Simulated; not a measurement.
# Mo6P8, a composed functional: a self-consistent calculation at fixed positions

Program: an electronic-structure code (development build), plane waves with its own PAW datasets. The cell is a known structure type with other elements put in, at an estimated volume. It was generated, and needn't be a real material.

## Input

Lengths are in Å, energies in eV and positions fractional. Keys for the starting density, mixing and convergence are left out.

```yaml
crystal:
  lattice:
    - [0.0, 7.683807, 2.582647]
    - [0.0, 0.0, 5.165295]
    - [6.325031, 0.0, -2.582647]
  atoms:
    - { symbol: Mo, position: [0.0, 0.25, 0.0] }
    - { symbol: Mo, position: [0.5, 0.5, 0.5] }
    - { symbol: P, position: [0.001, 0.8348, 0.1624] }
    - { symbol: P, position: [0.999, 0.6734, 0.8376] }
    - { symbol: P, position: [0.501, 0.9224, 0.3376] }
    - { symbol: P, position: [0.499, 0.0858, 0.6624] }
    - { symbol: Mo, position: [0.164, 0.1616, 0.4946] }
    - { symbol: Mo, position: [0.836, 0.831, 0.5054] }
    - { symbol: Mo, position: [0.664, 0.917, 0.0054] }
    - { symbol: Mo, position: [0.336, 0.5756, 0.9946] }
    - { symbol: P, position: [0.8462, 0.4301, 0.684] }
    - { symbol: P, position: [0.1538, 0.5923, 0.316] }
    - { symbol: P, position: [0.3462, 0.9961, 0.816] }
    - { symbol: P, position: [0.6538, 0.5263, 0.184] }
kpoints:
  mp_grid: { grid: [3, 4, 3], shift: [0.5, 0.5, 0.5] }
magnetization:
  spin_polarized: false
scf:
  occupations: { method: fermi_dirac }
  lower_state_search: "off"
hamiltonian:
  pseudopotentials: { kind: paw }
  xc: { exchange: { b88: 0.48, slater: 0.52 }, correlation: pbe }
basis:
  ecutwfc: 420
```

## Result

- Free energy: -35141.0615 eV per cell, -2510.0758 eV per atom (its zero depends on the PAW datasets)
- Energy extrapolated to zero smearing: -35140.7736 eV per cell
- Valence electrons: 124
- k-points at the start of the run: 18
- Spin: not polarised

Electrons near each atom are the smooth valence density's integral over a sphere (radii in Å: Mo 1.40, P 1.39). The spheres may overlap, only waves up to 11 Å⁻¹ are summed, and the values aren't ionic charges.

| Atom | Electrons |
|---|---|
| Mo 1 | 12.35 |
| Mo 2 | 12.35 |
| P 3 | 5.30 |
| P 4 | 5.30 |
| P 5 | 5.30 |
| P 6 | 5.30 |
| Mo 7 | 12.35 |
| Mo 8 | 12.35 |
| Mo 9 | 12.35 |
| Mo 10 | 12.35 |
| P 11 | 4.88 |
| P 12 | 4.88 |
| P 13 | 4.88 |
| P 14 | 4.88 |

Long-wave Fourier components of the smooth valence density, as its integral over the cell times exp(-iG·r), in electrons:

| h k l | d, Å | Re | Im |
|---|---|---|---|
| 1 0 -1 | 4.883 | 3.28 | 0.00 |
| 1 0 1 | 4.883 | 3.28 | 0.00 |
| 0 1 0 | 4.566 | 0.08 | 6.12 |
| 0 1 -1 | 4.566 | -6.12 | 0.08 |
| 1 1 0 | 4.566 | -6.12 | 0.08 |
| 1 1 -1 | 4.566 | 0.08 | 6.12 |
| 2 0 0 | 3.842 | 7.89 | 0.00 |
| 1 -1 0 | 3.496 | 19.1 | 18.0 |
| 1 -1 1 | 3.496 | -18.0 | 19.1 |
| 2 1 0 | 3.496 | -18.0 | -19.1 |
| 2 1 -1 | 3.496 | 19.1 | -18.0 |
| 2 0 1 | 3.284 | -8.12 | 0.00 |
| 2 0 -1 | 3.284 | 8.12 | 0.00 |
| 0 1 1 | 3.195 | 2.41 | 2.53 |

This state isn't known to be the ground state.
